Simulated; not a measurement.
# GaH2, r2SCAN: a self-consistent calculation at fixed positions

Program: an electronic-structure code (development build), plane waves with its own PAW datasets. The cell is a known structure type with other elements put in, at an estimated volume. It was generated, and needn't be a real material.

## Input

Lengths are in Å, energies in eV and positions fractional. Keys for the starting density, mixing and convergence are left out.

```yaml
crystal:
  lattice:
    - [0.0, 2.398236, 2.398236]
    - [2.398236, 0.0, 2.398236]
    - [2.398236, 2.398236, 0.0]
  atoms:
    - { symbol: Ga, position: [0.0, 0.0, 0.0] }
    - { symbol: H, position: [0.25, 0.25, 0.25] }
    - { symbol: H, position: [0.75, 0.75, 0.75] }
kpoints:
  mp_grid: { grid: [6, 6, 6], shift: [0.0, 0.0, 0.0] }
magnetization:
  spin_polarized: false
scf:
  occupations: { method: gaussian, width: 0.0651 }
  lower_state_search: "off"
hamiltonian:
  pseudopotentials: { kind: paw }
  xc: r2scan
basis:
  ecutwfc: 500
```

## Result

- Free energy: -3820.6933 eV per cell, -1273.5644 eV per atom (its zero depends on the PAW datasets)
- Energy extrapolated to zero smearing: -3820.6920 eV per cell
- Valence electrons: 15
- k-points at the start of the run: 16
- Spin: not polarised

Electrons near each atom are the smooth valence density's integral over a sphere (radii in Å: Ga 1.40, H 0.66). The spheres may overlap, only waves up to 11 Å⁻¹ are summed, and the values aren't ionic charges.

| Atom | Electrons |
|---|---|
| Ga 1 | 11.80 |
| H 2 | 0.64 |
| H 3 | 0.64 |

Long-wave Fourier components of the smooth valence density, as its integral over the cell times exp(-iG·r), in electrons:

| h k l | d, Å | Re | Im |
|---|---|---|---|
| 0 0 1 | 2.769 | 8.66 | 0.00 |
| 0 1 0 | 2.769 | 8.66 | 0.00 |
| 1 0 0 | 2.769 | 8.66 | 0.00 |
| 1 1 1 | 2.769 | 8.66 | 0.00 |
| 0 1 1 | 2.398 | 6.74 | 0.00 |
| 1 0 1 | 2.398 | 6.74 | 0.00 |
| 1 1 0 | 2.398 | 6.74 | 0.00 |
| 0 1 -1 | 1.696 | 6.74 | 0.00 |
| 1 0 -1 | 1.696 | 6.74 | 0.00 |
| 1 1 2 | 1.696 | 6.74 | 0.00 |
| 1 -1 0 | 1.696 | 6.74 | 0.00 |
| 1 2 1 | 1.696 | 6.74 | 0.00 |
| 2 1 1 | 1.696 | 6.74 | 0.00 |
| 0 1 2 | 1.446 | 5.20 | 0.00 |

This state isn't known to be the ground state.
